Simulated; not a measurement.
# O6B2Ba6H2, PBE: a self-consistent calculation at fixed positions

Program: an electronic-structure code (development build), plane waves with its own PAW datasets. The cell is a known structure type with other elements put in, at an estimated volume. It was generated, and needn't be a real material.

## Input

Lengths are in Å, energies in eV and positions fractional. Keys for the starting density, mixing and convergence are left out.

```yaml
crystal:
  lattice:
    - [2.727895, 4.724851, 0.0]
    - [-2.727895, 4.724851, 0.0]
    - [0.0, 0.0, 13.392565]
  atoms:
    - { symbol: O, position: [0.5198, 0.5198, 0.25] }
    - { symbol: O, position: [0.4802, 0.0396, 0.75] }
    - { symbol: O, position: [0.9604, 0.5198, 0.25] }
    - { symbol: O, position: [0.4802, 0.4802, 0.75] }
    - { symbol: O, position: [0.5198, 0.9604, 0.25] }
    - { symbol: O, position: [0.0396, 0.4802, 0.75] }
    - { symbol: B, position: [0.3333, 0.3334, 0.75] }
    - { symbol: B, position: [0.6666, 0.6667, 0.25] }
    - { symbol: Ba, position: [0.3333, 0.3334, 0.09766] }
    - { symbol: Ba, position: [0.6666, 0.6667, 0.59766] }
    - { symbol: Ba, position: [0.3333, 0.3334, 0.40234] }
    - { symbol: Ba, position: [0.6667, 0.6667, 0.90234] }
    - { symbol: Ba, position: [0.0, 0.0, 0.25] }
    - { symbol: Ba, position: [0.0, 0.0, 0.75] }
    - { symbol: H, position: [0.0, 0.0, 0.0] }
    - { symbol: H, position: [0.0, 0.0, 0.5] }
kpoints:
  mp_grid: { grid: [4, 4, 2], shift: [0.0, 0.0, 0.5] }
magnetization:
  spin_polarized: false
scf:
  occupations: { method: fermi_dirac }
  lower_state_search: "off"
hamiltonian:
  pseudopotentials: { kind: paw }
  xc: pbe
basis:
  ecutwfc: 420
```

## Result

- Free energy: -39459.4929 eV per cell, -2466.2183 eV per atom (its zero depends on the PAW datasets)
- Energy extrapolated to zero smearing: -39459.3114 eV per cell
- Valence electrons: 104
- k-points at the start of the run: 16
- Spin: not polarised

Electrons near each atom are the smooth valence density's integral over a sphere (radii in Å: O 0.95, B 1.15, Ba 1.40, H 0.66). The spheres may overlap, only waves up to 11 Å⁻¹ are summed, and the values aren't ionic charges.

| Atom | Electrons |
|---|---|
| O 1 | 5.85 |
| O 2 | 5.85 |
| O 3 | 5.85 |
| O 4 | 5.85 |
| O 5 | 5.85 |
| O 6 | 5.85 |
| B 7 | 5.23 |
| B 8 | 5.23 |
| Ba 9 | 7.38 |
| Ba 10 | 7.38 |
| Ba 11 | 7.38 |
| Ba 12 | 7.38 |
| Ba 13 | 7.43 |
| Ba 14 | 7.43 |
| H 15 | 0.54 |
| H 16 | 0.54 |

Long-wave Fourier components of the smooth valence density, as its integral over the cell times exp(-iG·r), in electrons:

| h k l | d, Å | Re | Im |
|---|---|---|---|
| 0 0 2 | 6.696 | -42.5 | 0.00 |
| 0 1 0 | 4.725 | -11.1 | 0.00 |
| 1 0 0 | 4.725 | -11.1 | 0.00 |
| 1 1 0 | 4.725 | -11.1 | 0.00 |
| 0 1 1 | 4.456 | -2.98 | 0.00 |
| 0 1 -1 | 4.456 | 2.99 | 0.00 |
| 1 0 1 | 4.456 | -2.98 | 0.00 |
| 1 0 -1 | 4.456 | 2.99 | 0.00 |
| 1 1 1 | 4.456 | 2.98 | 0.00 |
| 1 1 -1 | 4.456 | -2.99 | 0.00 |
| 0 1 2 | 3.861 | 0.59 | 0.00 |
| 0 1 -2 | 3.861 | 0.59 | 0.00 |
| 1 0 2 | 3.861 | 0.59 | 0.00 |
| 1 0 -2 | 3.861 | 0.60 | 0.00 |

This state isn't known to be the ground state.
